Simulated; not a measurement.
# CoH2O2, PBEsol +U with spin-orbit coupling: a self-consistent calculation at fixed positions

Program: an electronic-structure code (development build), plane waves with its own PAW datasets. The cell is a crystal's, with a point defect. It was generated, and needn't be a real material.

## Input

Lengths are in Å, energies in eV and positions fractional. Keys for the starting density, mixing and convergence are left out.

```yaml
crystal:
  lattice:
    - [3.156941, -0.001135, -0.002613]
    - [-1.579453, 2.746756, 0.003183]
    - [-0.003817, 0.003165, 4.632281]
  atoms:
    - { symbol: Co, position: [0.013817, 0.011736, 0.005556], spin: 3, spin_axis: [1.0, -0.00036, -0.00083] }
    - { symbol: H, position: [0.320046, 0.666678, 0.216783] }
    - { symbol: O, position: [0.667809, 0.355592, 0.769308] }
    - { symbol: H, position: [0.344553, 0.684564, 0.430063] }
    - { symbol: O, position: [0.668106, 0.335291, 0.577099] }
kpoints:
  mp_grid: { grid: [7, 7, 4], shift: [0.0, 0.5, 0.0] }
magnetization:
  noncollinear: true
  spin_orbit: true
scf:
  occupations: { method: methfessel_paxton, width: 0.0189 }
hamiltonian:
  pseudopotentials: { kind: paw_fr }
  xc: pbesol
  hubbard:
    projectors: all-electron-ortho-atomic
    sites: [{ species: Co, l: d, u_eff: 6.36 }]
basis:
  ecutwfc: 420
```

## Result

- Free energy: -6225.9442 eV per cell, -1245.1888 eV per atom (its zero depends on the PAW datasets)
- Energy extrapolated to zero smearing: -6225.9442 eV per cell
- Valence electrons: 31
- k-points at the start of the run: 196
- Spin: spinor wavefunctions
- Total spin moment of the cell: about (0.9, 0.0, 0.0) μB

Electrons near each atom are the smooth valence density's integral over a sphere (radii in Å: Co 1.39, H 0.66, O 0.95). The spheres may overlap, only waves up to 11 Å⁻¹ are summed, and the values aren't ionic charges. The spin moments are the program's own, under a smooth weight round each atom that overlaps its neighbours', so an atom can show some of a neighbour's spin and they needn't add up to the total.

| Atom | Electrons | Spin moment (x, y, z), μB |
|---|---|---|
| Co 1 | 16.49 | 1.67, 0.00, -0.01 |
| H 2 | 0.67 | 0.18, 0.00, 0.00 |
| O 3 | 7.54 | -0.56, 0.00, 0.00 |
| H 4 | 0.60 | -0.02, 0.00, 0.00 |
| O 5 | 7.47 | -0.69, 0.00, 0.00 |

Eigenvalues of the Hubbard occupation matrices (spin and orbital together):

- Co 1 3d: 0.07 0.07 0.96 0.97 0.97 0.97 0.97 0.98 0.98 0.98

Long-wave Fourier components of the smooth valence density, as the integral over the cell of the density times exp(-iG·r), in electrons:

| h k l | d, Å | Re | Im |
|---|---|---|---|
| 0 0 1 | 4.632 | 10.3 | 5.69 |
| 0 1 0 | 2.746 | 6.96 | -6.48 |
| 1 -1 0 | 2.738 | 7.84 | -6.39 |
| 1 0 0 | 2.736 | 7.45 | 4.92 |
| 0 1 1 | 2.364 | 17.2 | -1.74 |
| 0 1 -1 | 2.361 | 7.66 | 4.27 |
| 1 -1 -1 | 2.359 | 7.34 | 3.99 |
| 1 0 -1 | 2.357 | 17.6 | -0.52 |
| 1 0 1 | 2.355 | 7.35 | -5.61 |
| 1 -1 1 | 2.355 | 17.8 | -0.17 |
| 0 0 2 | 2.316 | 9.51 | -2.15 |
| 0 1 2 | 1.772 | 8.00 | -0.16 |
| 1 -1 -2 | 1.770 | 10.1 | 0.62 |
| 0 1 -2 | 1.769 | 10.9 | -0.11 |

This state isn't known to be the ground state.
